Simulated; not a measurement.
# Ga2As2, PBEsol with spin-orbit coupling: a self-consistent calculation at fixed positions

Program: an electronic-structure code (development build), plane waves with its own PAW datasets. The cell is strained, with displaced atoms. It was generated, and needn't be a real material.

## Input

Lengths are in Å, energies in eV and positions fractional. Keys for the starting density, mixing and convergence are left out.

```yaml
crystal:
  lattice:
    - [-2.814239, 0.040364, 2.77426]
    - [2.795318, 0.012259, 2.755339]
    - [-0.028105, 5.425334, 0.052623]
  atoms:
    - { symbol: Ga, position: [0.996839, 0.018496, 0.989004] }
    - { symbol: Ga, position: [0.503322, 0.484611, 0.471127] }
    - { symbol: As, position: [0.995227, 0.511247, 0.228677] }
    - { symbol: As, position: [0.500788, 0.997229, 0.751743] }
kpoints:
  mp_grid: { grid: [5, 5, 4], shift: [0.5, 0.5, 0.0] }
magnetization:
  noncollinear: true
  spin_orbit: true
scf:
  occupations: { method: fermi_dirac }
hamiltonian:
  pseudopotentials: { kind: paw_fr }
  xc: pbesol
basis:
  ecutwfc: 420
```

## Result

- Free energy: -17113.8807 eV per cell, -4278.4702 eV per atom (its zero depends on the PAW datasets)
- Energy extrapolated to zero smearing: -17113.8806 eV per cell
- Valence electrons: 56
- k-points at the start of the run: 51
- Spin: spinor wavefunctions, with every site's spin moment under 0.01 μB

Electrons near each atom are the smooth valence density's integral over a sphere (radii in Å: Ga 1.40, As 1.40). The spheres may overlap, only waves up to 11 Å⁻¹ are summed, and the values aren't ionic charges.

| Atom | Electrons |
|---|---|
| Ga 1 | 12.42 |
| Ga 2 | 12.26 |
| As 3 | 14.36 |
| As 4 | 14.30 |

Long-wave Fourier components of the smooth valence density, as its integral over the cell times exp(-iG·r), in electrons:

| h k l | d, Å | Re | Im |
|---|---|---|---|
| 0 0 1 | 5.424 | 2.04 | -1.12 |
| 1 0 0 | 3.951 | -0.01 | 0.83 |
| 0 1 0 | 3.925 | 0.00 | -1.15 |
| 1 0 1 | 3.226 | 20.3 | -18.7 |
| 0 1 1 | 3.189 | 17.6 | 23.1 |
| 0 1 -1 | 3.170 | 16.7 | -23.2 |
| 1 0 -1 | 3.162 | 19.5 | 18.5 |
| 1 -1 0 | 2.805 | -1.88 | -0.60 |
| 1 1 0 | 2.764 | -1.78 | 0.08 |
| 0 0 2 | 2.712 | -1.94 | 1.93 |
| 1 -1 1 | 2.502 | -2.48 | 0.91 |
| 1 1 1 | 2.482 | -0.55 | -2.31 |
| 1 -1 -1 | 2.481 | 0.15 | 2.92 |
| 1 1 -1 | 2.444 | -1.75 | -0.35 |

This state isn't known to be the ground state.
